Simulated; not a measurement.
# O8B4Li4S, r2SCAN: a self-consistent calculation at fixed positions

Program: an electronic-structure code (development build), plane waves with its own PAW datasets. The cell is a crystal's, with a point defect. It was generated, and needn't be a real material.

## Input

Lengths are in Å, energies in eV and positions fractional. Keys for the starting density, mixing and convergence are left out.

```yaml
crystal:
  lattice:
    - [6.12178, 0.024418, -0.001262]
    - [0.018186, 4.706026, -0.013042]
    - [-2.872039, -0.028965, 6.201916]
  atoms:
    - { symbol: O, position: [0.081536, 0.343423, 0.256672] }
    - { symbol: O, position: [0.914668, 0.845148, 0.242036] }
    - { symbol: O, position: [0.921604, 0.642048, 0.741021] }
    - { symbol: O, position: [0.081281, 0.151768, 0.762258] }
    - { symbol: B, position: [0.117489, 0.662705, 0.272632] }
    - { symbol: B, position: [0.866189, 0.180108, 0.227007] }
    - { symbol: B, position: [0.886294, 0.334952, 0.72981] }
    - { symbol: B, position: [0.125223, 0.826399, 0.769631] }
    - { symbol: O, position: [0.345948, 0.765844, 0.307904] }
    - { symbol: O, position: [0.650009, 0.279698, 0.1833] }
    - { symbol: O, position: [0.652008, 0.232632, 0.69184] }
    - { symbol: O, position: [0.36417, 0.728345, 0.816427] }
    - { symbol: Li, position: [0.414092, 0.211141, 0.341573] }
    - { symbol: Li, position: [0.567908, 0.701351, 0.153523] }
    - { symbol: Li, position: [0.572301, 0.788731, 0.655324] }
    - { symbol: Li, position: [0.428727, 0.291532, 0.847985] }
    - { symbol: S, position: [0.011811, 0.920221, 0.018787] }
kpoints:
  mp_grid: { grid: [3, 4, 3], shift: [0.5, 0.0, 0.0] }
magnetization:
  spin_polarized: false
scf:
  occupations: { method: fermi_dirac, width: 0.0238 }
  lower_state_search: "off"
hamiltonian:
  pseudopotentials: { kind: paw }
  xc: r2scan
basis:
  ecutwfc: 500
```

## Result

- Free energy: -6910.9049 eV per cell, -406.5238 eV per atom (its zero depends on the PAW datasets)
- Energy extrapolated to zero smearing: -6910.9049 eV per cell
- Valence electrons: 78
- k-points at the start of the run: 19
- Spin: not polarised

Electrons near each atom are the smooth valence density's integral over a sphere (radii in Å: O 0.95, B 1.15, Li 1.40, S 1.32). The spheres may overlap, only waves up to 11 Å⁻¹ are summed, and the values aren't ionic charges.

| Atom | Electrons |
|---|---|
| O 1 | 5.92 |
| O 2 | 5.93 |
| O 3 | 5.96 |
| O 4 | 5.93 |
| B 5 | 4.60 |
| B 6 | 4.57 |
| B 7 | 4.59 |
| B 8 | 4.23 |
| O 9 | 5.85 |
| O 10 | 5.92 |
| O 11 | 5.81 |
| O 12 | 5.81 |
| Li 13 | 3.00 |
| Li 14 | 3.07 |
| Li 15 | 3.01 |
| Li 16 | 3.02 |
| S 17 | 5.75 |

Long-wave Fourier components of the smooth valence density, as its integral over the cell times exp(-iG·r), in electrons:

| h k l | d, Å | Re | Im |
|---|---|---|---|
| 0 0 1 | 6.201 | 5.82 | -0.53 |
| 1 0 0 | 5.554 | 7.92 | -0.25 |
| 1 0 -1 | 5.423 | 4.58 | 0.62 |
| 0 1 0 | 4.706 | 2.39 | 1.75 |
| 0 1 -1 | 3.759 | 1.60 | 1.67 |
| 0 1 1 | 3.739 | 2.26 | 1.35 |
| 1 1 0 | 3.599 | 11.1 | 0.40 |
| 1 -1 0 | 3.582 | -5.27 | -1.52 |
| 1 1 -1 | 3.571 | 0.63 | 1.65 |
| 1 -1 -1 | 3.538 | 0.91 | -0.96 |
| 1 0 1 | 3.475 | 2.23 | -0.75 |
| 1 0 -2 | 3.378 | -22.6 | 0.47 |
| 0 0 2 | 3.101 | -35.8 | -0.61 |
| 2 0 -1 | 3.059 | 2.83 | -1.61 |

This state isn't known to be the ground state.
